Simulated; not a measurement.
# LiO2, r2SCAN: a self-consistent calculation at fixed positions

Program: an electronic-structure code (development build), plane waves with its own PAW datasets. The cell is a crystal's, with a point defect. It was generated, and needn't be a real material.

## Input

Lengths are in Å, energies in eV and positions fractional. Keys for the starting density, mixing and convergence are left out.

```yaml
crystal:
  lattice:
    - [3.016443, 0.052094, 0.00905]
    - [-1.463107, 2.620197, -0.066178]
    - [-1.4789, 0.743669, 4.940908]
  atoms:
    - { symbol: Li, position: [0.39999, 0.378735, 0.491529] }
    - { symbol: O, position: [0.309933, 0.789825, 0.735074] }
    - { symbol: O, position: [0.827914, 0.270849, 0.279507] }
kpoints:
  mp_grid: { grid: [7, 7, 4], shift: [0.5, 0.5, 0.5] }
magnetization:
  spin_polarized: false
scf:
  occupations: { method: cold, width: 0.0995 }
  lower_state_search: "off"
hamiltonian:
  pseudopotentials: { kind: paw }
  xc: r2scan
basis:
  ecutwfc: 500
```

## Result

- Free energy: -1334.0785 eV per cell, -444.6928 eV per atom (its zero depends on the PAW datasets)
- Energy extrapolated to zero smearing: -1334.0776 eV per cell
- Valence electrons: 15
- k-points at the start of the run: 98
- Spin: not polarised

Electrons near each atom are the smooth valence density's integral over a sphere (radii in Å: Li 1.40, O 0.95). The spheres may overlap, only waves up to 11 Å⁻¹ are summed, and the values aren't ionic charges.

| Atom | Electrons |
|---|---|
| Li 1 | 4.12 |
| O 2 | 5.19 |
| O 3 | 5.23 |

Long-wave Fourier components of the smooth valence density, as the integral over the cell of the density times exp(-iG·r), in electrons:

| h k l | d, Å | Re | Im |
|---|---|---|---|
| 0 0 1 | 4.962 | -3.78 | -0.08 |
| 0 1 0 | 2.623 | -0.80 | -1.42 |
| 1 0 0 | 2.610 | -1.00 | -1.31 |
| 1 -1 -1 | 2.531 | -1.48 | 0.25 |
| 1 0 -1 | 2.517 | -5.44 | 3.76 |
| 0 0 2 | 2.481 | -5.35 | 0.84 |
| 1 -1 0 | 2.460 | -5.33 | 1.51 |
| 0 1 1 | 2.455 | -5.93 | 2.97 |
| 0 1 -1 | 2.203 | 7.48 | 0.15 |
| 1 0 1 | 2.146 | 6.67 | -1.83 |
| 1 -1 -2 | 2.093 | 7.46 | -1.27 |
| 1 0 -2 | 2.000 | -0.07 | -1.26 |
| 1 -1 1 | 1.978 | -0.05 | -0.30 |
| 0 1 2 | 1.933 | 0.27 | -1.50 |

This state isn't known to be the ground state.
